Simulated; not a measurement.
# MgMn4O8, PBE +U: a self-consistent calculation at fixed positions

Program: an electronic-structure code (development build), plane waves with its own PAW datasets. The cell is a crystal's, with a point defect. It was generated, and needn't be a real material.

## Input

Lengths are in Å, energies in eV and positions fractional. Keys for the starting density, mixing and convergence are left out.

```yaml
crystal:
  lattice:
    - [0.000207, 5.776631, 0.000389]
    - [5.777329, 0.000207, -0.000471]
    - [2.889149, 2.888104, -4.681538]
  atoms:
    - { symbol: Mg, position: [0.743494, 0.250753, 0.495121] }
    - { symbol: Mn, position: [0.867778, 0.624627, 0.759643], spin: 4.5 }
    - { symbol: Mn, position: [0.370731, 0.626753, 0.258021], spin: 4.5 }
    - { symbol: Mn, position: [0.381982, 0.619097, 0.748807], spin: 4.5 }
    - { symbol: Mn, position: [0.382489, 0.116759, 0.253993], spin: 4.5 }
    - { symbol: O, position: [0.638083, 0.373935, 0.245533] }
    - { symbol: O, position: [0.109762, 0.368766, 0.751403] }
    - { symbol: O, position: [0.129837, 0.375981, 0.251508] }
    - { symbol: O, position: [0.123694, 0.863194, 0.754886] }
    - { symbol: O, position: [0.119984, 0.875064, 0.257059] }
    - { symbol: O, position: [0.630946, 0.371391, 0.749262] }
    - { symbol: O, position: [0.619102, 0.873312, 0.246463] }
    - { symbol: O, position: [0.623459, 0.874286, 0.746988] }
kpoints:
  mp_grid: { grid: [4, 4, 4], shift: [0.0, 0.0, 0.0] }
magnetization:
  spin_polarized: true
scf:
  occupations: { method: methfessel_paxton, width: 0.2101 }
hamiltonian:
  pseudopotentials: { kind: paw }
  xc: pbe
  hubbard:
    sites: [{ species: Mn, l: d, u_eff: 3.36 }]
    projectors: all-electron-ortho-atomic
basis:
  ecutwfc: 420
```

## Result

- Free energy: -22051.2660 eV per cell, -1696.2512 eV per atom (its zero depends on the PAW datasets)
- Energy extrapolated to zero smearing: -22051.2617 eV per cell
- Valence electrons: 118
- k-points at the start of the run: 36
- Spin: collinear
- Total spin moment of the cell: about 14.0 μB

Electrons near each atom are the smooth valence density's integral over a sphere (radii in Å: Mg 1.40, Mn 1.40, O 0.95). The spheres may overlap, only waves up to 11 Å⁻¹ are summed, and the values aren't ionic charges. The spin moments are the program's own, from other spheres that don't overlap.

| Atom | Electrons | Spin moment, μB |
|---|---|---|
| Mg 1 | 10.62 | 0.00 |
| Mn 2 | 14.50 | 3.39 |
| Mn 3 | 14.43 | 3.40 |
| Mn 4 | 14.38 | 3.50 |
| Mn 5 | 14.44 | 3.40 |
| O 6 | 5.69 | -0.09 |
| O 7 | 5.46 | -0.40 |
| O 8 | 5.65 | -0.11 |
| O 9 | 5.49 | -0.34 |
| O 10 | 5.47 | -0.39 |
| O 11 | 5.67 | -0.08 |
| O 12 | 5.54 | -0.25 |
| O 13 | 5.68 | -0.08 |

Long-wave Fourier components of the smooth valence density, as its integral over the cell times exp(-iG·r), in electrons:

| h k l | d, Å | Re | Im |
|---|---|---|---|
| 0 1 1 | 4.917 | -17.5 | -10.1 |
| 1 0 0 | 4.917 | -18.4 | -7.64 |
| 0 1 0 | 4.916 | -17.7 | 9.62 |
| 1 0 1 | 4.916 | -17.0 | 10.4 |
| 0 0 1 | 4.681 | -8.46 | -0.26 |
| 1 1 1 | 4.085 | -8.08 | -0.45 |
| 1 -1 0 | 4.085 | -9.37 | -0.29 |
| 1 -1 -1 | 3.078 | 7.20 | -3.02 |
| 1 1 2 | 3.078 | 7.11 | 1.49 |
| 1 1 0 | 3.078 | 7.25 | -0.81 |
| 1 -1 1 | 3.078 | 7.27 | 1.67 |
| 0 2 1 | 2.889 | 7.14 | -0.72 |
| 2 0 1 | 2.888 | 6.98 | 1.13 |
| 0 1 2 | 2.746 | 12.7 | -21.3 |

This state isn't known to be the ground state.
